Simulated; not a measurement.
# TeCu2Na2O6, PBE: a self-consistent calculation at fixed positions

Program: an electronic-structure code (development build), plane waves with its own PAW datasets. The cell matches entry 4309206 of the Crystallography Open Database, at 1.015 times its volume per atom.

## Input

Lengths are in Å, energies in eV and positions fractional. Keys for the starting density, mixing and convergence are left out.

```yaml
crystal:
  lattice:
    - [2.867282, 4.35934, 0.0]
    - [2.867282, -4.35934, 0.0]
    - [2.402569, 0.0, -5.462846]
  atoms:
    - { symbol: Te, position: [0.0, 0.0, 0.0] }
    - { symbol: Cu, position: [0.66475, 0.33525, 0.0] }
    - { symbol: Cu, position: [0.33525, 0.66475, 0.0] }
    - { symbol: Na, position: [0.18392, 0.81608, 0.5] }
    - { symbol: Na, position: [0.81608, 0.18392, 0.5] }
    - { symbol: O, position: [0.3568, 0.0304, 0.7879] }
    - { symbol: O, position: [0.9696, 0.6432, 0.2121] }
    - { symbol: O, position: [0.6432, 0.9696, 0.2121] }
    - { symbol: O, position: [0.0304, 0.3568, 0.7879] }
    - { symbol: O, position: [0.7574, 0.7574, 0.836] }
    - { symbol: O, position: [0.2426, 0.2426, 0.164] }
kpoints:
  mp_grid: { grid: [4, 4, 4], shift: [0.5, 0.5, 0.0] }
magnetization:
  spin_polarized: false
scf:
  occupations: { method: fermi_dirac }
  lower_state_search: "off"
hamiltonian:
  pseudopotentials: { kind: paw }
  xc: pbe
basis:
  ecutwfc: 420
```

## Result

- Free energy: -26604.5752 eV per cell, -2418.5977 eV per atom (its zero depends on the PAW datasets)
- Energy extrapolated to zero smearing: -26604.4907 eV per cell
- Valence electrons: 108
- k-points at the start of the run: 22
- Spin: not polarised

Electrons near each atom are the smooth valence density's integral over a sphere (radii in Å: Te 1.40, Cu 1.40, Na 1.40, O 0.95). The spheres may overlap, only waves up to 11 Å⁻¹ are summed, and the values aren't ionic charges.

| Atom | Electrons |
|---|---|
| Te 1 | 15.21 |
| Cu 2 | 18.87 |
| Cu 3 | 18.87 |
| Na 4 | 8.42 |
| Na 5 | 8.42 |
| O 6 | 5.71 |
| O 7 | 5.71 |
| O 8 | 5.71 |
| O 9 | 5.71 |
| O 10 | 5.71 |
| O 11 | 5.71 |

Long-wave Fourier components of the smooth valence density, as its integral over the cell times exp(-iG·r), in electrons:

| h k l | d, Å | Re | Im |
|---|---|---|---|
| 0 0 1 | 5.463 | 42.4 | 0.00 |
| 0 1 0 | 4.497 | 5.46 | 0.00 |
| 1 0 0 | 4.497 | 5.46 | 0.00 |
| 1 -1 0 | 4.359 | -13.5 | 0.00 |
| 0 1 1 | 4.269 | -9.00 | 0.00 |
| 1 0 1 | 4.269 | -9.00 | 0.00 |
| 1 -1 1 | 3.407 | 7.70 | 0.00 |
| 1 -1 -1 | 3.407 | 7.70 | 0.00 |
| 0 1 -1 | 3.001 | -10.9 | 0.00 |
| 1 0 -1 | 3.001 | -10.9 | 0.00 |
| 1 1 1 | 2.857 | 26.6 | 0.00 |
| 0 1 2 | 2.803 | -7.12 | 0.00 |
| 1 0 2 | 2.803 | -7.12 | 0.00 |
| 0 0 2 | 2.731 | 30.0 | 0.00 |

This state isn't known to be the ground state.
